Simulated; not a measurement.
# Tb4Rh4Re2, a composed functional: a self-consistent calculation at fixed positions

Program: an electronic-structure code (development build), plane waves with its own PAW datasets. The cell is a known structure type with other elements put in, at an estimated volume. It was generated, and needn't be a real material.

## Input

Lengths are in Å, energies in eV and positions fractional. Keys for the starting density, mixing and convergence are left out.

```yaml
crystal:
  lattice:
    - [7.29238, 0.0, 0.0]
    - [0.0, 7.29238, 0.0]
    - [0.0, 0.0, 3.47038]
  atoms:
    - { symbol: Tb, position: [0.1744, 0.6744, 0.5] }
    - { symbol: Tb, position: [0.3256, 0.1744, 0.5] }
    - { symbol: Tb, position: [0.8256, 0.3256, 0.5] }
    - { symbol: Tb, position: [0.6744, 0.8256, 0.5] }
    - { symbol: Rh, position: [0.3763, 0.8763, 0.0] }
    - { symbol: Rh, position: [0.1237, 0.3763, 0.0] }
    - { symbol: Rh, position: [0.6237, 0.1237, 0.0] }
    - { symbol: Rh, position: [0.8763, 0.6237, 0.0] }
    - { symbol: Re, position: [0.0, 0.0, 0.0] }
    - { symbol: Re, position: [0.5, 0.5, 0.0] }
kpoints:
  mp_grid: { grid: [3, 3, 5], shift: [0.0, 0.0, 0.0] }
magnetization:
  spin_polarized: false
scf:
  occupations: { method: fermi_dirac }
  lower_state_search: standard
hamiltonian:
  pseudopotentials: { kind: paw }
  xc: { exchange: r2scan, correlation: pbesol }
basis:
  ecutwfc: 500
```

## Result

- Free energy: -87330.9193 eV per cell, -8733.0919 eV per atom (its zero depends on the PAW datasets)
- Energy extrapolated to zero smearing: -87330.6926 eV per cell
- Valence electrons: 174
- k-points at the start of the run: 23 (the crystal's symmetry wasn't imposed)
- Spin: not polarised

Electrons near each atom are the smooth valence density's integral over a sphere (radii in Å: Tb 1.40, Rh 1.40, Re 1.40). The spheres may overlap, only waves up to 11 Å⁻¹ are summed, and the values aren't ionic charges.

| Atom | Electrons |
|---|---|
| Tb 1 | 17.06 |
| Tb 2 | 17.06 |
| Tb 3 | 17.06 |
| Tb 4 | 17.06 |
| Rh 5 | 16.60 |
| Rh 6 | 16.60 |
| Rh 7 | 16.60 |
| Rh 8 | 16.60 |
| Re 9 | 13.40 |
| Re 10 | 13.40 |

Long-wave Fourier components of the smooth valence density, as its integral over the cell times exp(-iG·r), in electrons:

| h k l | d, Å | Re | Im |
|---|---|---|---|
| 1 1 0 | 5.157 | -18.2 | 0.00 |
| 1 -1 0 | 5.157 | -18.2 | 0.00 |
| 0 2 0 | 3.646 | -10.3 | 0.00 |
| 2 0 0 | 3.646 | -10.3 | 0.00 |
| 0 0 1 | 3.470 | 15.6 | 0.00 |
| 1 2 0 | 3.261 | -3.33 | 0.00 |
| 1 -2 0 | 3.261 | 3.33 | 0.00 |
| 2 1 0 | 3.261 | 3.33 | 0.00 |
| 2 -1 0 | 3.261 | -3.33 | 0.00 |
| 1 1 1 | 2.879 | 3.96 | 0.00 |
| 1 1 -1 | 2.879 | 3.96 | 0.00 |
| 1 -1 1 | 2.879 | 3.96 | 0.00 |
| 1 -1 -1 | 2.879 | 3.96 | 0.00 |
| 2 2 0 | 2.578 | 27.4 | 0.00 |

This state isn't known to be the ground state.
